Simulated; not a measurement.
# As3PBrO6K, RPBE: a self-consistent calculation at fixed positions

Program: an electronic-structure code (development build), plane waves with its own PAW datasets. The cell is a crystal's, with a point defect. It was generated, and needn't be a real material.

## Input

Lengths are in Å, energies in eV and positions fractional. Keys for the starting density, mixing and convergence are left out.

```yaml
crystal:
  lattice:
    - [2.662163, 4.615162, 0.006474]
    - [-2.678494, 4.624591, -0.001568]
    - [0.013714, 0.00483, 9.067213]
  atoms:
    - { symbol: As, position: [0.335732, 0.342379, 0.209012] }
    - { symbol: As, position: [0.650237, 0.654113, 0.188505] }
    - { symbol: P, position: [0.343401, 0.328147, 0.78756] }
    - { symbol: As, position: [0.655889, 0.679101, 0.781992] }
    - { symbol: Br, position: [0.999172, 0.983613, 0.004582] }
    - { symbol: O, position: [0.516297, 0.508835, 0.31163] }
    - { symbol: O, position: [0.523262, 0.953957, 0.323132] }
    - { symbol: O, position: [0.025221, 0.504488, 0.316974] }
    - { symbol: O, position: [0.971822, 0.497115, 0.69408] }
    - { symbol: O, position: [0.498298, 0.995633, 0.686682] }
    - { symbol: O, position: [0.526683, 0.497248, 0.681022] }
    - { symbol: K, position: [0.011716, 0.004275, 0.508153] }
kpoints:
  mp_grid: { grid: [4, 4, 2], shift: [0.5, 0.0, 0.0] }
magnetization:
  spin_polarized: false
scf:
  occupations: { method: gaussian, width: 0.0991 }
  lower_state_search: "off"
hamiltonian:
  pseudopotentials: { kind: paw }
  xc: rpbe
basis:
  ecutwfc: 420
```

## Result

- Free energy: -23090.5684 eV per cell, -1924.2140 eV per atom (its zero depends on the PAW datasets)
- Energy extrapolated to zero smearing: -23090.5684 eV per cell
- Valence electrons: 102
- k-points at the start of the run: 16
- Spin: not polarised

Electrons near each atom are the smooth valence density's integral over a sphere (radii in Å: As 1.40, P 1.39, Br 1.40, O 0.95, K 1.40). The spheres may overlap, only waves up to 11 Å⁻¹ are summed, and the values aren't ionic charges.

| Atom | Electrons |
|---|---|
| As 1 | 14.75 |
| As 2 | 14.80 |
| P 3 | 4.86 |
| As 4 | 16.09 |
| Br 5 | 6.04 |
| O 6 | 5.82 |
| O 7 | 5.63 |
| O 8 | 5.71 |
| O 9 | 5.82 |
| O 10 | 5.84 |
| O 11 | 5.78 |
| K 12 | 7.78 |

Long-wave Fourier components of the smooth valence density, as its integral over the cell times exp(-iG·r), in electrons:

| h k l | d, Å | Re | Im |
|---|---|---|---|
| 0 0 1 | 9.067 | -2.92 | -8.33 |
| 0 1 0 | 4.631 | -19.5 | 10.5 |
| 1 1 0 | 4.620 | -16.1 | -11.2 |
| 1 0 0 | 4.617 | -20.9 | 8.87 |
| 0 0 2 | 4.534 | -42.7 | -8.44 |
| 0 1 -1 | 4.128 | 3.25 | -4.06 |
| 0 1 1 | 4.121 | -10.4 | 9.09 |
| 1 0 1 | 4.119 | -12.7 | 6.67 |
| 1 1 1 | 4.118 | 6.81 | 0.60 |
| 1 1 -1 | 4.115 | -11.1 | -2.23 |
| 1 0 -1 | 4.109 | 6.23 | -2.53 |
| 0 1 -2 | 3.243 | 32.3 | -10.6 |
| 1 0 2 | 3.240 | 28.9 | -2.86 |
| 1 1 2 | 3.237 | 26.6 | 7.32 |

This state isn't known to be the ground state.
